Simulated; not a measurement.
# O3CoNd, PBE: a self-consistent calculation at fixed positions

Program: an electronic-structure code (development build), plane waves with its own PAW datasets. The cell matches entry 4124854 of the Crystallography Open Database, at 1.030 times its volume per atom.

## Input

Lengths are in Å, energies in eV and positions fractional. Keys for the starting density, mixing and convergence are left out.

```yaml
crystal:
  lattice:
    - [3.806659, 0.0, 0.0]
    - [0.0, 3.806659, 0.0]
    - [0.0, 0.0, 3.806659]
  atoms:
    - { symbol: O, position: [0.5, 0.5, 0.0] }
    - { symbol: O, position: [0.0, 0.5, 0.5] }
    - { symbol: O, position: [0.5, 0.0, 0.5] }
    - { symbol: Co, position: [0.5, 0.5, 0.5] }
    - { symbol: Nd, position: [0.0, 0.0, 0.0] }
kpoints:
  mp_grid: { grid: [5, 5, 5], shift: [0.5, 0.5, 0.5] }
magnetization:
  spin_polarized: false
scf:
  occupations: { method: cold, width: 0.033 }
  lower_state_search: "off"
hamiltonian:
  pseudopotentials: { kind: paw }
  xc: pbe
basis:
  ecutwfc: 420
```

## Result

- Free energy: -14160.3550 eV per cell, -2832.0710 eV per atom (its zero depends on the PAW datasets)
- Energy extrapolated to zero smearing: -14160.3517 eV per cell
- Valence electrons: 49
- k-points at the start of the run: 10
- Spin: not polarised

Electrons near each atom are the smooth valence density's integral over a sphere (radii in Å: O 0.95, Co 1.39, Nd 1.40). The spheres may overlap, only waves up to 11 Å⁻¹ are summed, and the values aren't ionic charges.

| Atom | Electrons |
|---|---|
| O 1 | 5.67 |
| O 2 | 5.67 |
| O 3 | 5.67 |
| Co 4 | 17.97 |
| Nd 5 | 11.38 |

Long-wave Fourier components of the smooth valence density, as the integral over the cell of the density times exp(-iG·r), in electrons:

| h k l | d, Å | Re | Im |
|---|---|---|---|
| 0 0 1 | 3.807 | -10.5 | 0.00 |
| 0 1 0 | 3.807 | -10.5 | 0.00 |
| 1 0 0 | 3.807 | -10.5 | 0.00 |
| 0 1 1 | 2.692 | 13.2 | 0.00 |
| 0 1 -1 | 2.692 | 13.2 | 0.00 |
| 1 0 1 | 2.692 | 13.2 | 0.00 |
| 1 0 -1 | 2.692 | 13.2 | 0.00 |
| 1 1 0 | 2.692 | 13.2 | 0.00 |
| 1 -1 0 | 2.692 | 13.2 | 0.00 |
| 1 1 1 | 2.198 | 3.81 | 0.00 |
| 1 1 -1 | 2.198 | 3.81 | 0.00 |
| 1 -1 1 | 2.198 | 3.81 | 0.00 |
| 1 -1 -1 | 2.198 | 3.81 | 0.00 |
| 0 0 2 | 1.903 | 20.2 | 0.00 |

This state isn't known to be the ground state. Spin polarisation was switched off, and a magnetic state may lie much lower.
